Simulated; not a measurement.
# Cs2Zr2Ag2Se6, a composed functional: a self-consistent calculation at fixed positions

Program: an electronic-structure code (development build), plane waves with its own PAW datasets. The cell is a known structure type with other elements put in, at an estimated volume. It was generated, and needn't be a real material.

## Input

Lengths are in Å, energies in eV and positions fractional. Keys for the starting density, mixing and convergence are left out.

```yaml
crystal:
  lattice:
    - [3.956995, 0.0, 0.0]
    - [1.978498, -8.030075, 0.0]
    - [0.0, 0.0, -10.356317]
  atoms:
    - { symbol: Cs, position: [0.74457, 0.51086, 0.75] }
    - { symbol: Cs, position: [0.25543, 0.48914, 0.25] }
    - { symbol: Zr, position: [0.0, 0.0, 0.0] }
    - { symbol: Zr, position: [0.0, 0.0, 0.5] }
    - { symbol: Ag, position: [0.46521, 0.06958, 0.75] }
    - { symbol: Ag, position: [0.53479, 0.93042, 0.25] }
    - { symbol: Se, position: [0.38538, 0.22924, 0.9511] }
    - { symbol: Se, position: [0.61462, 0.77076, 0.4511] }
    - { symbol: Se, position: [0.61462, 0.77076, 0.0489] }
    - { symbol: Se, position: [0.38538, 0.22924, 0.5489] }
    - { symbol: Se, position: [0.05833, 0.88334, 0.75] }
    - { symbol: Se, position: [0.94167, 0.11666, 0.25] }
kpoints:
  mp_grid: { grid: [5, 3, 2], shift: [0.0, 0.5, 0.5] }
magnetization:
  spin_polarized: false
scf:
  occupations: { method: fermi_dirac, width: 0.0223 }
  lower_state_search: "off"
hamiltonian:
  pseudopotentials: { kind: paw }
  xc: { exchange: r2scan, correlation: pbesol }
basis:
  ecutwfc: 500
```

## Result

- Free energy: -67940.4775 eV per cell, -5661.7065 eV per atom (its zero depends on the PAW datasets)
- Energy extrapolated to zero smearing: -67940.4775 eV per cell
- Valence electrons: 176
- k-points at the start of the run: 8
- Spin: not polarised

Electrons near each atom are the smooth valence density's integral over a sphere (radii in Å: Cs 1.40, Zr 1.40, Ag 1.40, Se 1.40). The spheres may overlap, only waves up to 11 Å⁻¹ are summed, and the values aren't ionic charges.

| Atom | Electrons |
|---|---|
| Cs 1 | 6.71 |
| Cs 2 | 6.71 |
| Zr 3 | 9.78 |
| Zr 4 | 9.78 |
| Ag 5 | 18.42 |
| Ag 6 | 18.42 |
| Se 7 | 15.22 |
| Se 8 | 15.22 |
| Se 9 | 15.22 |
| Se 10 | 15.22 |
| Se 11 | 15.31 |
| Se 12 | 15.31 |

Long-wave Fourier components of the smooth valence density, as its integral over the cell times exp(-iG·r), in electrons:

| h k l | d, Å | Re | Im |
|---|---|---|---|
| 0 1 0 | 8.030 | 68.7 | 0.00 |
| 0 1 1 | 6.346 | 11.6 | 0.00 |
| 0 1 -1 | 6.346 | -11.6 | 0.00 |
| 0 0 2 | 5.178 | -8.90 | 0.00 |
| 0 1 2 | 4.352 | -15.7 | 0.00 |
| 0 1 -2 | 4.352 | -15.7 | 0.00 |
| 0 2 0 | 4.015 | -3.39 | 0.00 |
| 1 1 0 | 3.842 | -28.5 | 0.00 |
| 1 0 0 | 3.842 | -28.5 | 0.00 |
| 0 2 1 | 3.744 | 2.46 | 0.00 |
| 0 2 -1 | 3.744 | -2.46 | 0.00 |
| 1 1 1 | 3.602 | -16.4 | 0.00 |
| 1 1 -1 | 3.602 | 16.4 | 0.00 |
| 1 0 1 | 3.602 | 16.4 | 0.00 |

This state isn't known to be the ground state.
